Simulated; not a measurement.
# Ir2CB2Ce, PBE +U: a self-consistent calculation at fixed positions

Program: an electronic-structure code (development build), plane waves with its own PAW datasets. The cell is strained, with displaced atoms. It was generated, and needn't be a real material.

## Input

Lengths are in Å, energies in eV and positions fractional. Keys for the starting density, mixing and convergence are left out.

```yaml
crystal:
  lattice:
    - [0.032962, 3.840681, -0.008173]
    - [3.724008, 0.032962, 0.105326]
    - [1.736777, 1.947817, -5.141252]
  atoms:
    - { symbol: Ir, position: [0.754276, 0.269409, 0.473206], spin: 1.0 }
    - { symbol: Ir, position: [0.251657, 0.788257, 0.513706], spin: 1.0 }
    - { symbol: C, position: [0.983893, 0.975414, 0.025932] }
    - { symbol: B, position: [0.173871, 0.154707, 0.693559] }
    - { symbol: B, position: [0.852138, 0.884527, 0.284023] }
    - { symbol: Ce, position: [0.503743, 0.481698, 0.044259], spin: 1.0 }
kpoints:
  mp_grid: { grid: [5, 5, 4], shift: [0.0, 0.5, 0.5] }
magnetization:
  spin_polarized: true
scf:
  occupations: { method: fermi_dirac }
hamiltonian:
  pseudopotentials: { kind: paw }
  xc: pbe
  hubbard:
    projectors: all-electron-ortho-atomic
    sites:
      - { species: Ce, l: f, u_eff: 3.27 }
      - { species: Ir, l: d, u_eff: 3.76 }
total_charge: -2
basis:
  ecutwfc: 420
```

## Result

- Free energy: -30966.3581 eV per cell, -5161.0597 eV per atom (its zero depends on the PAW datasets)
- Energy extrapolated to zero smearing: -30966.3337 eV per cell
- Valence electrons: 58
- k-points at the start of the run: 50
- Spin: collinear
- Total spin moment of the cell: about 1.0 μB

Electrons near each atom are the smooth valence density's integral over a sphere (radii in Å: Ir 1.40, C 1.06, B 1.15, Ce 1.40). The spheres may overlap, only waves up to 11 Å⁻¹ are summed, and the values aren't ionic charges. The spin moments are the program's own, from other spheres that don't overlap.

| Atom | Electrons | Spin moment, μB |
|---|---|---|
| Ir 1 | 17.00 | -0.01 |
| Ir 2 | 17.00 | 0.00 |
| C 3 | 4.40 | 0.00 |
| B 4 | 3.61 | 0.00 |
| B 5 | 4.23 | 0.00 |
| Ce 6 | 9.79 | 0.94 |

Long-wave Fourier components of the smooth valence density, as its integral over the cell times exp(-iG·r), in electrons:

| h k l | d, Å | Re | Im |
|---|---|---|---|
| 0 0 1 | 5.184 | -17.8 | -4.16 |
| 1 0 1 | 3.607 | 2.23 | 1.66 |
| 1 0 0 | 3.595 | -1.13 | 0.32 |
| 0 1 0 | 3.564 | 0.53 | -0.77 |
| 0 1 1 | 3.441 | -5.29 | 1.38 |
| 1 1 1 | 2.696 | -9.27 | 2.00 |
| 1 -1 0 | 2.648 | -9.38 | -3.40 |
| 0 1 -1 | 2.605 | -2.03 | -0.48 |
| 0 0 2 | 2.592 | 19.5 | -1.45 |
| 1 0 2 | 2.575 | -6.90 | 0.96 |
| 1 0 -1 | 2.562 | -5.56 | 0.20 |
| 0 1 2 | 2.464 | 2.26 | 0.38 |
| 1 1 0 | 2.428 | 19.7 | -2.19 |
| 1 -1 1 | 2.401 | 19.4 | 1.50 |

This state isn't known to be the ground state. An open f shell has many self-consistent states, and a run often ends in a higher one.
